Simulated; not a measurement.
# Co8B2Y2, r2SCAN +U: a self-consistent calculation at fixed positions

Program: an electronic-structure code (development build), plane waves with its own PAW datasets. The cell matches entry 1511072 of the Crystallography Open Database, at 0.999 times its volume per atom.

## Input

Lengths are in Å, energies in eV and positions fractional. Keys for the starting density, mixing and convergence are left out.

```yaml
crystal:
  lattice:
    - [5.01780546, 0.0, 0.0]
    - [-2.50890273, 4.34554947, 0.0]
    - [0.0, 0.0, 6.88998667]
  atoms:
    - { symbol: Co, position: [0.3333, 0.6667, 0.0] }
    - { symbol: Co, position: [0.6666, 0.3333, 0.0] }
    - { symbol: B, position: [0.3333, 0.6667, 0.5] }
    - { symbol: B, position: [0.6666, 0.3333, 0.5] }
    - { symbol: "Y", position: [0.0, 0.0, 0.5] }
    - { symbol: "Y", position: [0.0, 0.0, 0.0] }
    - { symbol: Co, position: [0.5, 0.0, 0.283] }
    - { symbol: Co, position: [0.5, 0.5, 0.283] }
    - { symbol: Co, position: [0.0, 0.5, 0.283] }
    - { symbol: Co, position: [0.0, 0.5, 0.717] }
    - { symbol: Co, position: [0.5, 0.5, 0.717] }
    - { symbol: Co, position: [0.5, 0.0, 0.717] }
kpoints:
  mp_grid: { grid: [4, 4, 3], shift: [0.0, 0.0, 0.5] }
magnetization:
  spin_polarized: false
scf:
  occupations: { method: fermi_dirac, width: 0.0799 }
  lower_state_search: "off"
hamiltonian:
  pseudopotentials: { kind: paw }
  xc: r2scan
  hubbard:
    projectors: all-electron-ortho-atomic
    sites: [{ species: Co, l: d, u_eff: 4.02 }]
basis:
  ecutwfc: 500
```

## Result

- Free energy: -49060.4853 eV per cell, -4088.3738 eV per atom (its zero depends on the PAW datasets)
- Energy extrapolated to zero smearing: -49060.3774 eV per cell
- Valence electrons: 164
- k-points at the start of the run: 14
- Spin: not polarised

Electrons near each atom are the smooth valence density's integral over a sphere (radii in Å: Co 1.39, B 1.15, Y 1.40). The spheres may overlap, only waves up to 11 Å⁻¹ are summed, and the values aren't ionic charges.

| Atom | Electrons |
|---|---|
| Co 1 | 16.87 |
| Co 2 | 16.87 |
| B 3 | 3.01 |
| B 4 | 3.01 |
| Y 5 | 8.82 |
| Y 6 | 8.87 |
| Co 7 | 17.17 |
| Co 8 | 17.17 |
| Co 9 | 17.17 |
| Co 10 | 17.17 |
| Co 11 | 17.17 |
| Co 12 | 17.17 |

Eigenvalues of the Hubbard occupation matrices (for one spin):

- Co 1 3d: 0.62 0.62 0.90 0.90 0.93
- Co 2 3d: 0.62 0.62 0.90 0.90 0.93
- Co 7 3d: 0.65 0.72 0.81 0.90 0.91
- Co 8 3d: 0.65 0.72 0.81 0.90 0.91
- Co 9 3d: 0.65 0.72 0.81 0.90 0.91
- Co 10 3d: 0.65 0.72 0.81 0.90 0.91
- Co 11 3d: 0.65 0.72 0.81 0.90 0.91
- Co 12 3d: 0.65 0.72 0.81 0.90 0.91

Long-wave Fourier components of the smooth valence density, as its integral over the cell times exp(-iG·r), in electrons:

| h k l | d, Å | Re | Im |
|---|---|---|---|
| 0 0 1 | 6.890 | 7.04 | 0.00 |
| 0 1 0 | 4.346 | -31.3 | 0.00 |
| 1 0 0 | 4.346 | -31.3 | -0.01 |
| 1 -1 0 | 4.346 | -31.3 | -0.01 |
| 0 1 1 | 3.676 | -6.38 | 0.00 |
| 0 1 -1 | 3.676 | -6.38 | 0.00 |
| 1 0 1 | 3.676 | -6.39 | 0.00 |
| 1 0 -1 | 3.676 | -6.39 | 0.00 |
| 1 -1 1 | 3.676 | -6.39 | 0.00 |
| 1 -1 -1 | 3.676 | -6.39 | 0.00 |
| 0 0 2 | 3.445 | -31.7 | 0.00 |
| 0 1 2 | 2.700 | 18.0 | 0.00 |
| 0 1 -2 | 2.700 | 18.0 | 0.00 |
| 1 0 2 | 2.700 | 18.0 | 0.00 |

This state isn't known to be the ground state.
